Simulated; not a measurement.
# Re4Si4, BLYP: a self-consistent calculation at fixed positions

Program: an electronic-structure code (development build), plane waves with its own PAW datasets. The cell is strained, with displaced atoms. It was generated, and needn't be a real material.

## Input

Lengths are in Å, energies in eV and positions fractional. Keys for the starting density, mixing and convergence are left out.

```yaml
crystal:
  lattice:
    - [4.788553, 0.000561, -0.005674]
    - [0.000561, 4.805297, 0.003415]
    - [-0.005674, 0.003415, 4.795181]
  atoms:
    - { symbol: Re, position: [0.16176, 0.159396, 0.109322] }
    - { symbol: Re, position: [0.328635, 0.873197, 0.64254] }
    - { symbol: Re, position: [0.644691, 0.368771, 0.879414] }
    - { symbol: Re, position: [0.863163, 0.618838, 0.356805] }
    - { symbol: Si, position: [0.827417, 0.827934, 0.865485] }
    - { symbol: Si, position: [0.666033, 0.206654, 0.402799] }
    - { symbol: Si, position: [0.370973, 0.636056, 0.26135] }
    - { symbol: Si, position: [0.150025, 0.361271, 0.637824] }
kpoints:
  mp_grid: { grid: [4, 4, 4], shift: [0.5, 0.5, 0.0] }
magnetization:
  spin_polarized: false
scf:
  occupations: { method: gaussian, width: 0.1671 }
  lower_state_search: "off"
hamiltonian:
  pseudopotentials: { kind: paw }
  xc: blyp
basis:
  ecutwfc: 420
```

## Result

- Free energy: -46125.2575 eV per cell, -5765.6572 eV per atom (its zero depends on the PAW datasets)
- Energy extrapolated to zero smearing: -46125.2224 eV per cell
- Valence electrons: 76
- k-points at the start of the run: 32
- Spin: not polarised

Electrons near each atom are the smooth valence density's integral over a sphere (radii in Å: Re 1.40, Si 1.40). The spheres may overlap, only waves up to 11 Å⁻¹ are summed, and the values aren't ionic charges.

| Atom | Electrons |
|---|---|
| Re 1 | 13.85 |
| Re 2 | 14.10 |
| Re 3 | 14.03 |
| Re 4 | 14.32 |
| Si 5 | 3.91 |
| Si 6 | 4.19 |
| Si 7 | 4.40 |
| Si 8 | 4.26 |

Long-wave Fourier components of the smooth valence density, as the integral over the cell of the density times exp(-iG·r), in electrons:

| h k l | d, Å | Re | Im |
|---|---|---|---|
| 0 1 0 | 4.805 | -3.50 | -2.32 |
| 0 0 1 | 4.795 | 0.78 | 0.46 |
| 1 0 0 | 4.788 | 0.73 | -1.62 |
| 0 1 1 | 3.397 | 0.00 | -13.0 |
| 1 0 -1 | 3.392 | -2.28 | 13.3 |
| 1 1 0 | 3.392 | -1.04 | -16.9 |
| 0 1 -1 | 3.392 | 0.64 | -20.1 |
| 1 -1 0 | 3.392 | -0.64 | -18.8 |
| 1 0 1 | 3.384 | 0.69 | -11.9 |
| 1 -1 -1 | 2.772 | 9.75 | 10.2 |
| 1 1 -1 | 2.770 | 5.09 | -13.3 |
| 1 1 1 | 2.768 | 6.64 | 12.0 |
| 1 -1 1 | 2.765 | 11.4 | -10.0 |
| 0 2 0 | 2.403 | -3.50 | 0.74 |

This state isn't known to be the ground state.
